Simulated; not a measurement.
# Rb2O6N2, r2SCAN: a self-consistent calculation at fixed positions

Program: an electronic-structure code (development build), plane waves with its own PAW datasets. The cell is strained, with displaced atoms. It was generated, and needn't be a real material.

## Input

Lengths are in Å, energies in eV and positions fractional. Keys for the starting density, mixing and convergence are left out.

```yaml
crystal:
  lattice:
    - [5.706609, -0.006934, -0.018702]
    - [-0.006339, 5.174847, -0.009587]
    - [-0.015834, -0.008879, 4.83765]
  atoms:
    - { symbol: Rb, position: [0.013727, 0.500283, 0.567749] }
    - { symbol: Rb, position: [0.484703, 8.6e-05, 0.387173] }
    - { symbol: O, position: [0.018242, 0.004996, 0.272098] }
    - { symbol: O, position: [0.489688, 0.517569, 0.730184] }
    - { symbol: O, position: [0.199329, 0.014735, 0.855567] }
    - { symbol: O, position: [0.812735, 0.990599, 0.890383] }
    - { symbol: O, position: [0.688128, 0.528619, 0.154248] }
    - { symbol: O, position: [0.313579, 0.496859, 0.142103] }
    - { symbol: "N", position: [0.997153, 0.005559, 0.994935] }
    - { symbol: "N", position: [0.492029, 0.499088, 0.979636] }
kpoints:
  mp_grid: { grid: [3, 4, 4], shift: [0.5, 0.0, 0.0] }
magnetization:
  spin_polarized: false
scf:
  occupations: { method: methfessel_paxton, width: 0.1769 }
  lower_state_search: "off"
hamiltonian:
  pseudopotentials: { kind: paw }
  xc: r2scan
basis:
  ecutwfc: 500
```

## Result

- Free energy: -10730.5956 eV per cell, -1073.0596 eV per atom (its zero depends on the PAW datasets)
- Energy extrapolated to zero smearing: -10730.5956 eV per cell
- Valence electrons: 64
- k-points at the start of the run: 26
- Spin: not polarised

Electrons near each atom are the smooth valence density's integral over a sphere (radii in Å: Rb 1.40, O 0.95, N 1.02). The spheres may overlap, only waves up to 11 Å⁻¹ are summed, and the values aren't ionic charges.

| Atom | Electrons |
|---|---|
| Rb 1 | 7.49 |
| Rb 2 | 7.49 |
| O 3 | 5.83 |
| O 4 | 6.05 |
| O 5 | 5.83 |
| O 6 | 6.17 |
| O 7 | 5.73 |
| O 8 | 5.92 |
| N 9 | 6.52 |
| N 10 | 6.34 |

Long-wave Fourier components of the smooth valence density, as the integral over the cell of the density times exp(-iG·r), in electrons:

| h k l | d, Å | Re | Im |
|---|---|---|---|
| 1 0 0 | 5.707 | -0.36 | -2.56 |
| 0 1 0 | 5.175 | 0.10 | 0.96 |
| 0 0 1 | 4.838 | 9.57 | -2.04 |
| 1 -1 0 | 3.838 | 15.1 | 0.91 |
| 1 1 0 | 3.829 | 11.8 | -1.36 |
| 1 0 -1 | 3.702 | -1.40 | 0.15 |
| 1 0 1 | 3.678 | 0.06 | 2.11 |
| 0 1 -1 | 3.540 | 1.49 | 0.86 |
| 0 1 1 | 3.527 | 1.72 | -0.46 |
| 1 1 -1 | 3.013 | 15.2 | -0.26 |
| 1 -1 -1 | 3.009 | 17.3 | 0.56 |
| 1 -1 1 | 3.004 | 15.7 | 1.79 |
| 1 1 1 | 2.992 | 14.1 | 1.96 |
| 2 0 0 | 2.853 | 8.83 | 0.51 |

This state isn't known to be the ground state.
